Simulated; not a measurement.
# Bi4Fe4O12, PBE +U: a self-consistent calculation at fixed positions

Program: an electronic-structure code (development build), plane waves with its own PAW datasets. The cell matches entry 2102915 of the Crystallography Open Database, at 0.968 times its volume per atom.

## Input

Lengths are in Å, energies in eV and positions fractional. Keys for the starting density, mixing and convergence are left out.

```yaml
crystal:
  lattice:
    - [5.54061589, 3.19888497, 9.19686601]
    - [-2.77030795, 1.59944249, 4.59843301]
    - [0.0, -3.19888497, 4.59843301]
  atoms:
    - { symbol: Bi, position: [0.0, 0.0, 0.0] }
    - { symbol: Bi, position: [0.5, 0.0, 0.0] }
    - { symbol: Bi, position: [0.25, 0.5, 0.5] }
    - { symbol: Bi, position: [0.75, 0.5, 0.5] }
    - { symbol: Fe, position: [0.110765, 0.22153, 0.22153] }
    - { symbol: Fe, position: [0.610765, 0.22153, 0.22153] }
    - { symbol: Fe, position: [0.360765, 0.72153, 0.72153] }
    - { symbol: Fe, position: [0.860765, 0.72153, 0.72153] }
    - { symbol: O, position: [0.200695, 0.52219, 0.93599] }
    - { symbol: O, position: [0.700695, 0.52219, 0.93599] }
    - { symbol: O, position: [0.467995, 0.40139, 0.52219] }
    - { symbol: O, position: [0.967995, 0.40139, 0.52219] }
    - { symbol: O, position: [0.261095, 0.93599, 0.40139] }
    - { symbol: O, position: [0.761095, 0.93599, 0.40139] }
    - { symbol: O, position: [0.217995, 0.02219, 0.90139] }
    - { symbol: O, position: [0.717995, 0.02219, 0.90139] }
    - { symbol: O, position: [0.011095, 0.90139, 0.43599] }
    - { symbol: O, position: [0.511095, 0.90139, 0.43599] }
    - { symbol: O, position: [0.450695, 0.43599, 0.02219] }
    - { symbol: O, position: [0.950695, 0.43599, 0.02219] }
kpoints:
  mp_grid: { grid: [2, 4, 4], shift: [0.5, 0.0, 0.0] }
magnetization:
  spin_polarized: true
scf:
  occupations: { method: fermi_dirac, width: 0.0568 }
hamiltonian:
  pseudopotentials: { kind: paw }
  xc: pbe
  hubbard:
    projectors: all-electron-ortho-atomic
    sites: [{ species: Fe, l: d, u_eff: 3.66 }]
basis:
  ecutwfc: 420
```

## Result

- Free energy: -74305.4478 eV per cell, -3715.2724 eV per atom (its zero depends on the PAW datasets)
- Energy extrapolated to zero smearing: -74305.4478 eV per cell
- Valence electrons: 196
- k-points at the start of the run: 16 (the crystal's symmetry wasn't imposed)
- Spin: collinear
- Total spin moment of the cell: about 0.0 μB

Electrons near each atom are the smooth valence density's integral over a sphere (radii in Å: Bi 1.40, Fe 1.40, O 0.95). The spheres may overlap, only waves up to 11 Å⁻¹ are summed, and the values aren't ionic charges. The spin moments are the program's own, from other spheres that don't overlap.

| Atom | Electrons | Spin moment, μB |
|---|---|---|
| Bi 1 | 12.67 | 0.00 |
| Bi 2 | 12.67 | 0.00 |
| Bi 3 | 12.67 | 0.00 |
| Bi 4 | 12.67 | 0.00 |
| Fe 5 | 15.97 | 3.75 |
| Fe 6 | 15.97 | 3.75 |
| Fe 7 | 15.97 | -3.75 |
| Fe 8 | 15.97 | -3.75 |
| O 9 | 5.71 | 0.05 |
| O 10 | 5.71 | 0.05 |
| O 11 | 5.71 | 0.05 |
| O 12 | 5.71 | 0.05 |
| O 13 | 5.71 | 0.05 |
| O 14 | 5.71 | 0.05 |
| O 15 | 5.71 | -0.05 |
| O 16 | 5.71 | -0.05 |
| O 17 | 5.71 | -0.05 |
| O 18 | 5.71 | -0.05 |
| O 19 | 5.71 | -0.05 |
| O 20 | 5.71 | -0.05 |

Long-wave Fourier components of the smooth valence density, as its integral over the cell times exp(-iG·r), in electrons:

| h k l | d, Å | Re | Im |
|---|---|---|---|
| 2 1 0 | 3.939 | -20.3 | -31.0 |
| 0 1 1 | 3.939 | -20.3 | -31.0 |
| 2 0 1 | 3.939 | -20.3 | -31.0 |
| 2 1 2 | 2.800 | 52.5 | 16.2 |
| 2 2 1 | 2.800 | 52.5 | 16.2 |
| 4 1 1 | 2.800 | 52.5 | 16.2 |
| 0 1 -1 | 2.770 | 52.5 | 0.00 |
| 2 0 -1 | 2.770 | 52.5 | 0.00 |
| 2 -1 0 | 2.770 | 52.5 | 0.00 |
| 2 2 0 | 2.373 | -16.4 | 13.4 |
| 2 0 2 | 2.373 | 16.4 | -13.4 |
| 0 1 2 | 2.373 | -16.4 | 13.4 |
| 4 1 0 | 2.373 | 16.4 | -13.4 |
| 0 2 1 | 2.373 | 16.4 | -13.4 |

This state isn't known to be the ground state.
